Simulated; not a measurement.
# Fe2K2S4, r2SCAN +U: a self-consistent calculation at fixed positions

Program: an electronic-structure code (development build), plane waves with its own PAW datasets. The cell matches entry 1008695 of the Crystallography Open Database, at 1.012 times its volume per atom.

## Input

Lengths are in Å, energies in eV and positions fractional. Keys for the starting density, mixing and convergence are left out.

```yaml
crystal:
  lattice:
    - [3.55572196, 5.68805057, 0.0]
    - [3.55572196, -5.68805057, 0.0]
    - [2.13731927, 0.0, -4.98673688]
  atoms:
    - { symbol: Fe, position: [0.002, 0.998, 0.75] }
    - { symbol: Fe, position: [0.998, 0.002, 0.25] }
    - { symbol: K, position: [0.359, 0.641, 0.75] }
    - { symbol: K, position: [0.641, 0.359, 0.25] }
    - { symbol: S, position: [0.295, 0.077, 0.877] }
    - { symbol: S, position: [0.923, 0.705, 0.623] }
    - { symbol: S, position: [0.705, 0.923, 0.123] }
    - { symbol: S, position: [0.077, 0.295, 0.377] }
kpoints:
  mp_grid: { grid: [3, 3, 4], shift: [0.5, 0.5, 0.5] }
magnetization:
  spin_polarized: true
scf:
  occupations: { method: fermi_dirac, width: 0.0257 }
hamiltonian:
  pseudopotentials: { kind: paw }
  xc: r2scan
  hubbard:
    projectors: all-electron-ortho-atomic
    sites: [{ species: Fe, l: d, u_eff: 5.31 }]
basis:
  ecutwfc: 500
```

## Result

- Free energy: -15682.4442 eV per cell, -1960.3055 eV per atom (its zero depends on the PAW datasets)
- Energy extrapolated to zero smearing: -15682.4442 eV per cell
- Valence electrons: 74
- k-points at the start of the run: 18 (the crystal's symmetry wasn't imposed)
- Spin: collinear
- Total spin moment of the cell: about 0.0 μB

Electrons near each atom are the smooth valence density's integral over a sphere (radii in Å: Fe 1.40, K 1.40, S 1.32). The spheres may overlap, only waves up to 11 Å⁻¹ are summed, and the values aren't ionic charges. The spin moments are the program's own, from other spheres that don't overlap.

| Atom | Electrons | Spin moment, μB |
|---|---|---|
| Fe 1 | 15.93 | 3.54 |
| Fe 2 | 15.93 | -3.54 |
| K 3 | 7.81 | 0.00 |
| K 4 | 7.81 | 0.00 |
| S 5 | 5.52 | 0.04 |
| S 6 | 5.52 | 0.04 |
| S 7 | 5.52 | -0.04 |
| S 8 | 5.52 | -0.04 |

Long-wave Fourier components of the smooth valence density, as its integral over the cell times exp(-iG·r), in electrons:

| h k l | d, Å | Re | Im |
|---|---|---|---|
| 1 -1 0 | 5.688 | 29.4 | 0.00 |
| 0 1 0 | 5.668 | 25.0 | 0.00 |
| 1 0 0 | 5.668 | 25.0 | 0.00 |
| 0 1 1 | 4.604 | -6.41 | 0.00 |
| 1 0 1 | 4.604 | 6.41 | 0.00 |
| 1 -1 1 | 3.750 | -1.04 | 0.00 |
| 1 -1 -1 | 3.750 | 1.04 | 0.00 |
| 1 -2 0 | 3.280 | 30.8 | 0.00 |
| 2 -1 0 | 3.280 | 30.8 | 0.00 |
| 1 1 0 | 3.268 | 26.0 | 0.00 |
| 0 1 -1 | 3.236 | 15.8 | 0.00 |
| 1 0 -1 | 3.236 | -15.8 | 0.00 |
| 1 -2 -1 | 3.029 | -1.97 | 0.00 |
| 2 -1 1 | 3.029 | 1.97 | 0.00 |

This state isn't known to be the ground state.
